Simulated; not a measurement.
# Pd12Zr4, r2SCAN: a self-consistent calculation at fixed positions

Program: an electronic-structure code (development build), plane waves with its own PAW datasets. The cell is a known structure type with other elements put in, then strained and with its atoms displaced. It was generated, and needn't be a real material.

## Input

Lengths are in Å, energies in eV and positions fractional. Keys for the starting density, mixing and convergence are left out.

```yaml
crystal:
  lattice:
    - [2.872644, 5.018326, -0.052549]
    - [-2.811909, 4.98326, 0.088318]
    - [-0.23143, 0.033928, 8.974534]
  atoms:
    - { symbol: Pd, position: [0.488326, 0.510133, 0.002332] }
    - { symbol: Pd, position: [0.519502, 0.991325, 0.483284] }
    - { symbol: Pd, position: [0.991638, 0.487927, 0.994345] }
    - { symbol: Pd, position: [0.505926, 0.510273, 0.492055] }
    - { symbol: Pd, position: [0.514162, 0.018979, 0.006744] }
    - { symbol: Pd, position: [0.000485, 0.477073, 0.505093] }
    - { symbol: Pd, position: [0.831461, 0.822352, 0.250857] }
    - { symbol: Pd, position: [0.085246, 0.701858, 0.7458] }
    - { symbol: Pd, position: [0.315897, 0.850247, 0.235883] }
    - { symbol: Pd, position: [0.143104, 0.15834, 0.741737] }
    - { symbol: Pd, position: [0.846741, 0.315985, 0.231665] }
    - { symbol: Pd, position: [0.64662, 0.185649, 0.743397] }
    - { symbol: Zr, position: [0.341883, 0.35244, 0.266664] }
    - { symbol: Zr, position: [0.669601, 0.657195, 0.741661] }
    - { symbol: Zr, position: [0.975724, 0.981647, 0.011326] }
    - { symbol: Zr, position: [0.003175, 0.019019, 0.508924] }
kpoints:
  mp_grid: { grid: [4, 4, 2], shift: [0.5, 0.0, 0.0] }
magnetization:
  spin_polarized: false
scf:
  occupations: { method: cold, width: 0.017 }
  lower_state_search: "off"
hamiltonian:
  pseudopotentials: { kind: paw }
  xc: r2scan
basis:
  ecutwfc: 500
```

## Result

- Free energy: -100620.1564 eV per cell, -6288.7598 eV per atom (its zero depends on the PAW datasets)
- Energy extrapolated to zero smearing: -100620.1562 eV per cell
- Valence electrons: 264
- k-points at the start of the run: 16
- Spin: not polarised

Electrons near each atom are the smooth valence density's integral over a sphere (radii in Å: Pd 1.40, Zr 1.40). The spheres may overlap, only waves up to 11 Å⁻¹ are summed, and the values aren't ionic charges.

| Atom | Electrons |
|---|---|
| Pd 1 | 17.47 |
| Pd 2 | 17.54 |
| Pd 3 | 17.50 |
| Pd 4 | 17.53 |
| Pd 5 | 17.48 |
| Pd 6 | 17.58 |
| Pd 7 | 17.54 |
| Pd 8 | 17.57 |
| Pd 9 | 17.54 |
| Pd 10 | 17.54 |
| Pd 11 | 17.54 |
| Pd 12 | 17.49 |
| Zr 13 | 10.10 |
| Zr 14 | 10.10 |
| Zr 15 | 10.20 |
| Zr 16 | 10.15 |

Long-wave Fourier components of the smooth valence density, as the integral over the cell of the density times exp(-iG·r), in electrons:

| h k l | d, Å | Re | Im |
|---|---|---|---|
| 0 0 1 | 8.966 | -0.26 | -2.45 |
| 1 1 0 | 5.000 | -6.43 | 0.33 |
| 1 0 0 | 4.965 | 1.77 | 9.24 |
| 0 1 0 | 4.912 | -3.55 | -2.31 |
| 0 0 2 | 4.483 | 0.36 | -7.64 |
| 1 0 -1 | 4.420 | -4.31 | -6.72 |
| 0 1 1 | 4.397 | 10.3 | -0.69 |
| 1 1 1 | 4.382 | -8.46 | 2.42 |
| 1 1 -1 | 4.353 | 12.4 | 5.51 |
| 1 0 1 | 4.271 | 5.16 | 8.48 |
| 0 1 -1 | 4.224 | -9.98 | 2.70 |
| 1 0 -2 | 3.396 | -25.8 | 5.81 |
| 0 1 2 | 3.393 | -22.1 | -5.06 |
| 1 1 2 | 3.351 | -23.0 | -6.57 |

This state isn't known to be the ground state.
